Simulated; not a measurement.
# Rh4As4, PBE with spin-orbit coupling: a self-consistent calculation at fixed positions

Program: an electronic-structure code (development build), plane waves with its own PAW datasets. The cell is a known structure type with other elements put in, at an estimated volume. It was generated, and needn't be a real material.

## Input

Lengths are in Å, energies in eV and positions fractional. Keys for the starting density, mixing and convergence are left out.

```yaml
crystal:
  lattice:
    - [6.009711, 0.0, 0.0]
    - [0.0, 5.64816, 0.0]
    - [0.0, 0.0, 3.678137]
  atoms:
    - { symbol: Rh, position: [0.192, 0.01, 0.25], spin: 1, spin_axis: [0.0, 0.0, 1.0] }
    - { symbol: Rh, position: [0.808, 0.99, 0.75], spin: 1, spin_axis: [0.0, 0.0, 1.0] }
    - { symbol: Rh, position: [0.692, 0.49, 0.75], spin: 1, spin_axis: [0.0, 0.0, 1.0] }
    - { symbol: Rh, position: [0.308, 0.51, 0.25], spin: 1, spin_axis: [0.0, 0.0, 1.0] }
    - { symbol: As, position: [0.59, 0.195, 0.25] }
    - { symbol: As, position: [0.41, 0.805, 0.75] }
    - { symbol: As, position: [0.09, 0.305, 0.75] }
    - { symbol: As, position: [0.91, 0.695, 0.25] }
kpoints:
  mp_grid: { grid: [3, 3, 5], shift: [0.5, 0.0, 0.0] }
magnetization:
  noncollinear: true
  spin_orbit: true
scf:
  occupations: { method: fermi_dirac }
hamiltonian:
  pseudopotentials: { kind: paw_fr }
  xc: pbe
basis:
  ecutwfc: 420
```

## Result

- Free energy: -45047.5869 eV per cell, -5630.9484 eV per atom (its zero depends on the PAW datasets)
- Energy extrapolated to zero smearing: -45047.5238 eV per cell
- Valence electrons: 128
- k-points at the start of the run: 12
- Spin: spinor wavefunctions, with every site's spin moment under 0.01 μB

Electrons near each atom are the smooth valence density's integral over a sphere (radii in Å: Rh 1.40, As 1.40). The spheres may overlap, only waves up to 11 Å⁻¹ are summed, and the values aren't ionic charges.

| Atom | Electrons |
|---|---|
| Rh 1 | 16.49 |
| Rh 2 | 16.49 |
| Rh 3 | 16.49 |
| Rh 4 | 16.49 |
| As 5 | 14.30 |
| As 6 | 14.30 |
| As 7 | 14.30 |
| As 8 | 14.30 |

Long-wave Fourier components of the smooth valence density, as its integral over the cell times exp(-iG·r), in electrons:

| h k l | d, Å | Re | Im |
|---|---|---|---|
| 1 1 0 | 4.116 | 5.16 | 0.00 |
| 1 -1 0 | 4.116 | 5.16 | 0.00 |
| 1 0 1 | 3.137 | -19.4 | 0.00 |
| 1 0 -1 | 3.137 | 19.4 | 0.00 |
| 2 0 0 | 3.005 | -15.0 | 0.00 |
| 0 2 0 | 2.824 | 10.8 | 0.00 |
| 1 1 1 | 2.743 | 29.0 | 0.00 |
| 1 1 -1 | 2.743 | -29.0 | 0.00 |
| 1 -1 1 | 2.743 | -29.0 | 0.00 |
| 1 -1 -1 | 2.743 | 29.0 | 0.00 |
| 2 1 0 | 2.653 | -32.8 | 0.00 |
| 2 -1 0 | 2.653 | 32.8 | 0.00 |
| 1 2 0 | 2.556 | 7.92 | 0.00 |
| 1 -2 0 | 2.556 | -7.92 | 0.00 |

This state isn't known to be the ground state.
